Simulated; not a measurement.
# Mg2C2O6, PBE: a self-consistent calculation at fixed positions

Program: an electronic-structure code (development build), plane waves with its own PAW datasets. The cell is strained, with displaced atoms. It was generated, and needn't be a real material.

## Input

Lengths are in Å, energies in eV and positions fractional. Keys for the starting density, mixing and convergence are left out.

```yaml
crystal:
  lattice:
    - [4.718618, -0.036633, 0.002631]
    - [-2.391034, 4.111899, 0.011129]
    - [-2.36702, 1.398487, 5.190037]
  atoms:
    - { symbol: Mg, position: [0.99875, 0.002366, 0.998555] }
    - { symbol: Mg, position: [0.497839, 0.495884, 0.498364] }
    - { symbol: C, position: [0.249383, 0.75307, 0.746483] }
    - { symbol: C, position: [0.750519, 0.250384, 0.254472] }
    - { symbol: O, position: [0.516818, 0.745844, 0.749071] }
    - { symbol: O, position: [0.249163, 0.027511, 0.751869] }
    - { symbol: O, position: [0.975458, 0.476158, 0.746781] }
    - { symbol: O, position: [0.468707, 0.252325, 0.242697] }
    - { symbol: O, position: [0.74897, 0.979667, 0.25405] }
    - { symbol: O, position: [0.023599, 0.51606, 0.249183] }
kpoints:
  mp_grid: { grid: [5, 5, 4], shift: [0.5, 0.0, 0.0] }
magnetization:
  spin_polarized: false
scf:
  occupations: { method: fermi_dirac }
  lower_state_search: "off"
hamiltonian:
  pseudopotentials: { kind: paw }
  xc: pbe
basis:
  ecutwfc: 420
```

## Result

- Free energy: -7759.4730 eV per cell, -775.9473 eV per atom (its zero depends on the PAW datasets)
- Energy extrapolated to zero smearing: -7759.4730 eV per cell
- Valence electrons: 64
- k-points at the start of the run: 51
- Spin: not polarised

Electrons near each atom are the smooth valence density's integral over a sphere (radii in Å: Mg 1.40, C 1.06, O 0.95). The spheres may overlap, only waves up to 11 Å⁻¹ are summed, and the values aren't ionic charges.

| Atom | Electrons |
|---|---|
| Mg 1 | 9.20 |
| Mg 2 | 9.23 |
| C 3 | 5.86 |
| C 4 | 5.98 |
| O 5 | 6.00 |
| O 6 | 5.95 |
| O 7 | 5.98 |
| O 8 | 5.96 |
| O 9 | 5.99 |
| O 10 | 6.02 |

Long-wave Fourier components of the smooth valence density, as its integral over the cell times exp(-iG·r), in electrons:

| h k l | d, Å | Re | Im |
|---|---|---|---|
| 0 0 1 | 5.187 | -0.09 | -0.01 |
| 1 -1 -1 | 3.981 | -0.14 | -0.05 |
| 0 1 0 | 3.953 | -0.19 | -0.82 |
| 1 0 0 | 3.933 | 0.01 | -0.48 |
| 1 -1 0 | 3.635 | 3.73 | 0.34 |
| 0 1 1 | 3.632 | 3.28 | -0.04 |
| 1 0 -1 | 3.594 | 3.29 | -0.25 |
| 1 -1 -2 | 2.830 | 23.8 | -0.61 |
| 1 0 1 | 2.815 | 23.1 | 0.04 |
| 0 1 -1 | 2.811 | 23.6 | -0.27 |
| 0 0 2 | 2.594 | -14.4 | -0.04 |
| 0 1 2 | 2.485 | -0.02 | 0.55 |
| 1 -1 1 | 2.480 | 0.43 | -0.21 |
| 1 0 -2 | 2.465 | 0.27 | 0.09 |

This state isn't known to be the ground state.
